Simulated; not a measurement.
# Ni2B2, PBE with spin-orbit coupling: a self-consistent calculation at fixed positions

Program: an electronic-structure code (development build), plane waves with its own PAW datasets. The cell is a known structure type with other elements put in, at an estimated volume. It was generated, and needn't be a real material.

## Input

Lengths are in Å, energies in eV and positions fractional. Keys for the starting density, mixing and convergence are left out.

```yaml
crystal:
  lattice:
    - [1.976132, 3.952264, 1.976132]
    - [1.976132, 0.0, 1.976132]
    - [-1.976132, 0.0, 1.976132]
  atoms:
    - { symbol: Ni, position: [0.25, 0.25, 0.0], spin: 2, spin_axis: [-0.70711, 0.0, 0.70711] }
    - { symbol: Ni, position: [0.75, 0.25, 0.5], spin: 2, spin_axis: [-0.70711, 0.0, 0.70711] }
    - { symbol: B, position: [0.0, 0.0, 0.0] }
    - { symbol: B, position: [0.5, 0.0, 0.5] }
kpoints:
  mp_grid: { grid: [5, 8, 6], shift: [0.0, 0.0, 0.5] }
magnetization:
  noncollinear: true
  spin_orbit: true
scf:
  occupations: { method: fermi_dirac }
hamiltonian:
  pseudopotentials: { kind: paw_fr }
  xc: pbe
basis:
  ecutwfc: 420
```

## Result

- Free energy: -11985.8795 eV per cell, -2996.4699 eV per atom (its zero depends on the PAW datasets)
- Energy extrapolated to zero smearing: -11985.8616 eV per cell
- Valence electrons: 42
- k-points at the start of the run: 120
- Spin: spinor wavefunctions, with every site's spin moment under 0.01 μB

Electrons near each atom are the smooth valence density's integral over a sphere (radii in Å: Ni 1.38, B 1.15). The spheres may overlap, only waves up to 11 Å⁻¹ are summed, and the values aren't ionic charges.

| Atom | Electrons |
|---|---|
| Ni 1 | 19.33 |
| Ni 2 | 19.33 |
| B 3 | 4.50 |
| B 4 | 4.50 |

Long-wave Fourier components of the smooth valence density, as the integral over the cell of the density times exp(-iG·r), in electrons:

| h k l | d, Å | Re | Im |
|---|---|---|---|
| 0 1 0 | 2.282 | 1.72 | -23.1 |
| 1 0 1 | 2.282 | 1.72 | -23.1 |
| 1 0 -1 | 2.282 | 1.72 | -23.1 |
| 2 1 0 | 2.282 | 1.72 | 23.1 |
| 1 1 1 | 1.976 | -19.6 | 0.00 |
| 1 1 -1 | 1.976 | -19.6 | 0.00 |
| 2 0 0 | 1.976 | -19.6 | 0.00 |
| 0 0 2 | 1.397 | 14.2 | 0.00 |
| 1 -1 1 | 1.397 | 14.2 | 0.00 |
| 1 -1 -1 | 1.397 | 14.2 | 0.00 |
| 2 2 0 | 1.397 | 14.2 | 0.00 |
| 3 1 1 | 1.397 | 14.2 | 0.00 |
| 3 1 -1 | 1.397 | 14.2 | 0.00 |
| 0 1 2 | 1.192 | -0.19 | -11.0 |

This state isn't known to be the ground state.
